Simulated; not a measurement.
# Cu2Sc2O4, r2SCAN +U: a self-consistent calculation at fixed positions

Program: an electronic-structure code (development build), plane waves with its own PAW datasets. The cell matches entry 4000162 of the Crystallography Open Database, at 1.043 times its volume per atom.

## Input

Lengths are in Å, energies in eV and positions fractional. Keys for the starting density, mixing and convergence are left out.

```yaml
crystal:
  lattice:
    - [3.26358914, 0.0, 0.0]
    - [-1.63179457, 2.8263481, 0.0]
    - [0.0, 0.0, 11.56585486]
  atoms:
    - { symbol: Cu, position: [0.3333, 0.6667, 0.25] }
    - { symbol: Cu, position: [0.6666, 0.3333, 0.75] }
    - { symbol: Sc, position: [0.0, 0.0, 0.0] }
    - { symbol: Sc, position: [0.0, 0.0, 0.5] }
    - { symbol: O, position: [0.3333, 0.6667, 0.08953] }
    - { symbol: O, position: [0.6666, 0.3333, 0.58953] }
    - { symbol: O, position: [0.3333, 0.6667, 0.41047] }
    - { symbol: O, position: [0.6667, 0.3334, 0.91047] }
kpoints:
  mp_grid: { grid: [6, 6, 2], shift: [0.0, 0.0, 0.0] }
magnetization:
  spin_polarized: false
scf:
  occupations: { method: fermi_dirac }
hamiltonian:
  pseudopotentials: { kind: paw }
  xc: r2scan
  hubbard:
    projectors: all-electron-ortho-atomic
    sites: [{ species: Cu, l: d, u_eff: 2.18 }]
basis:
  ecutwfc: 500
```

## Result

- Free energy: -19827.6417 eV per cell, -2478.4552 eV per atom (its zero depends on the PAW datasets)
- Energy extrapolated to zero smearing: -19827.6417 eV per cell
- Valence electrons: 84
- k-points at the start of the run: 40
- Spin: not polarised

Electrons near each atom are the smooth valence density's integral over a sphere (radii in Å: Cu 1.40, Sc 1.40, O 0.95). The spheres may overlap, only waves up to 11 Å⁻¹ are summed, and the values aren't ionic charges.

| Atom | Electrons |
|---|---|
| Cu 1 | 18.89 |
| Cu 2 | 18.89 |
| Sc 3 | 9.80 |
| Sc 4 | 9.80 |
| O 5 | 5.77 |
| O 6 | 5.77 |
| O 7 | 5.77 |
| O 8 | 5.77 |

Eigenvalues of the Hubbard occupation matrices (for one spin):

- Cu 1 3d: 0.87 0.99 0.99 1.00 1.00
- Cu 2 3d: 0.87 0.99 0.99 1.00 1.00

Long-wave Fourier components of the smooth valence density, as its integral over the cell times exp(-iG·r), in electrons:

| h k l | d, Å | Re | Im |
|---|---|---|---|
| 0 0 2 | 5.783 | -7.15 | 0.00 |
| 0 0 4 | 2.892 | 29.9 | 0.00 |
| 1 0 0 | 2.826 | -11.0 | -0.01 |
| 1 -1 0 | 2.826 | -11.0 | -0.01 |
| 0 1 0 | 2.826 | -11.0 | 0.00 |
| 1 0 1 | 2.746 | -32.0 | -0.01 |
| 1 0 -1 | 2.746 | 32.0 | 0.01 |
| 1 -1 1 | 2.746 | 32.0 | 0.01 |
| 1 -1 -1 | 2.746 | -32.0 | -0.01 |
| 0 1 1 | 2.746 | 32.0 | 0.00 |
| 0 1 -1 | 2.746 | -32.0 | 0.00 |
| 1 0 2 | 2.539 | 20.7 | 0.01 |
| 1 0 -2 | 2.539 | 20.7 | 0.00 |
| 1 -1 2 | 2.539 | 20.7 | 0.00 |

This state isn't known to be the ground state.
